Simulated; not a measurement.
# S6Zn6B2, a composed functional: a self-consistent calculation at fixed positions

Program: an electronic-structure code (development build), plane waves with its own PAW datasets. The cell is a known structure type with other elements put in, at an estimated volume. It was generated, and needn't be a real material.

## Input

Lengths are in Å, energies in eV and positions fractional. Keys for the starting density, mixing and convergence are left out.

```yaml
crystal:
  lattice:
    - [4.826041, 0.0, 0.0]
    - [0.0, 8.598048, 0.0]
    - [-0.838706, 0.0, 5.870998]
  atoms:
    - { symbol: S, position: [0.6772, 0.25, 0.4384] }
    - { symbol: S, position: [0.3228, 0.75, 0.5616] }
    - { symbol: Zn, position: [0.7298, 0.5553, 0.329] }
    - { symbol: Zn, position: [0.2702, 0.0553, 0.671] }
    - { symbol: Zn, position: [0.2702, 0.4447, 0.671] }
    - { symbol: Zn, position: [0.7298, 0.9447, 0.329] }
    - { symbol: B, position: [0.396, 0.25, 0.254] }
    - { symbol: B, position: [0.604, 0.75, 0.746] }
    - { symbol: S, position: [0.2461, 0.0858, 0.1722] }
    - { symbol: S, position: [0.7539, 0.5858, 0.8278] }
    - { symbol: S, position: [0.7539, 0.9142, 0.8278] }
    - { symbol: S, position: [0.2461, 0.4142, 0.1722] }
    - { symbol: Zn, position: [0.8232, 0.25, 0.9746] }
    - { symbol: Zn, position: [0.1768, 0.75, 0.0254] }
kpoints:
  mp_grid: { grid: [4, 2, 3], shift: [0.0, 0.0, 0.0] }
magnetization:
  spin_polarized: false
scf:
  occupations: { method: fermi_dirac }
  lower_state_search: "off"
hamiltonian:
  pseudopotentials: { kind: paw }
  xc: { exchange: r2scan, correlation: pbesol }
basis:
  ecutwfc: 500
```

## Result

- Free energy: -25745.4299 eV per cell, -1838.9593 eV per atom (its zero depends on the PAW datasets)
- Energy extrapolated to zero smearing: -25745.3627 eV per cell
- Valence electrons: 114
- k-points at the start of the run: 14
- Spin: not polarised

Electrons near each atom are the smooth valence density's integral over a sphere (radii in Å: S 1.32, Zn 1.40, B 1.15). The spheres may overlap, only waves up to 11 Å⁻¹ are summed, and the values aren't ionic charges.

| Atom | Electrons |
|---|---|
| S 1 | 5.74 |
| S 2 | 5.74 |
| Zn 3 | 10.84 |
| Zn 4 | 10.84 |
| Zn 5 | 10.84 |
| Zn 6 | 10.84 |
| B 7 | 4.39 |
| B 8 | 4.39 |
| S 9 | 5.76 |
| S 10 | 5.76 |
| S 11 | 5.76 |
| S 12 | 5.76 |
| Zn 13 | 10.85 |
| Zn 14 | 10.85 |

Long-wave Fourier components of the smooth valence density, as its integral over the cell times exp(-iG·r), in electrons:

| h k l | d, Å | Re | Im |
|---|---|---|---|
| 0 0 1 | 5.871 | 0.69 | 0.00 |
| 0 1 1 | 4.848 | -0.20 | 0.00 |
| 0 1 -1 | 4.848 | 0.20 | 0.00 |
| 1 0 0 | 4.777 | -3.01 | 0.00 |
| 0 2 0 | 4.299 | 5.92 | 0.00 |
| 1 1 0 | 4.176 | 0.77 | 0.00 |
| 1 -1 0 | 4.176 | -0.77 | 0.00 |
| 1 0 -1 | 3.992 | -3.49 | 0.00 |
| 1 1 -1 | 3.621 | 9.50 | 0.00 |
| 1 -1 -1 | 3.621 | -9.50 | 0.00 |
| 1 0 1 | 3.473 | 30.6 | 0.00 |
| 0 2 1 | 3.469 | -22.0 | 0.00 |
| 0 2 -1 | 3.469 | -22.0 | 0.00 |
| 1 1 1 | 3.220 | 16.3 | 0.00 |

This state isn't known to be the ground state.
